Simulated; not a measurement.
# GdB2, r2SCAN: a self-consistent calculation at fixed positions

Program: an electronic-structure code (development build), plane waves with its own PAW datasets. The cell is a known structure type with other elements put in, at an estimated volume. It was generated, and needn't be a real material.

## Input

Lengths are in Å, energies in eV and positions fractional. Keys for the starting density, mixing and convergence are left out.

```yaml
crystal:
  lattice:
    - [0.0, 3.714517, 0.0]
    - [3.714517, 0.0, 0.0]
    - [1.857258, 1.857258, -3.134795]
  atoms:
    - { symbol: Gd, position: [0.0, 0.0, 0.0] }
    - { symbol: B, position: [0.3957, 0.3957, 0.2086] }
    - { symbol: B, position: [0.6043, 0.6043, 0.7914] }
kpoints:
  mp_grid: { grid: [6, 6, 6], shift: [0.0, 0.0, 0.5] }
magnetization:
  spin_polarized: false
scf:
  occupations: { method: fermi_dirac }
  lower_state_search: standard
hamiltonian:
  pseudopotentials: { kind: paw }
  xc: r2scan
basis:
  ecutwfc: 500
```

## Result

- Free energy: -9649.0097 eV per cell, -3216.3366 eV per atom (its zero depends on the PAW datasets)
- Energy extrapolated to zero smearing: -9648.9492 eV per cell
- Valence electrons: 24
- k-points at the start of the run: 108 (the crystal's symmetry wasn't imposed)
- Spin: not polarised

Electrons near each atom are the smooth valence density's integral over a sphere (radii in Å: Gd 1.40, B 1.15). The spheres may overlap, only waves up to 11 Å⁻¹ are summed, and the values aren't ionic charges.

| Atom | Electrons |
|---|---|
| Gd 1 | 15.95 |
| B 2 | 3.32 |
| B 3 | 3.32 |

Long-wave Fourier components of the smooth valence density, as its integral over the cell times exp(-iG·r), in electrons:

| h k l | d, Å | Re | Im |
|---|---|---|---|
| 0 1 0 | 3.196 | 8.50 | 0.00 |
| 1 0 0 | 3.196 | 8.48 | 0.00 |
| 0 1 1 | 3.196 | 8.51 | 0.00 |
| 1 0 1 | 3.196 | 8.48 | 0.00 |
| 0 0 1 | 3.135 | 11.8 | 0.00 |
| 1 -1 0 | 2.627 | 11.6 | 0.00 |
| 1 1 1 | 2.627 | 11.6 | 0.00 |
| 1 1 0 | 2.013 | 7.03 | 0.00 |
| 1 -1 1 | 2.013 | 7.03 | 0.00 |
| 1 -1 -1 | 2.013 | 7.02 | 0.00 |
| 1 1 2 | 2.013 | 7.02 | 0.00 |
| 0 2 1 | 1.857 | 6.51 | 0.00 |
| 2 0 1 | 1.857 | 6.55 | 0.00 |
| 0 1 -1 | 1.821 | 5.52 | 0.00 |

This state isn't known to be the ground state.
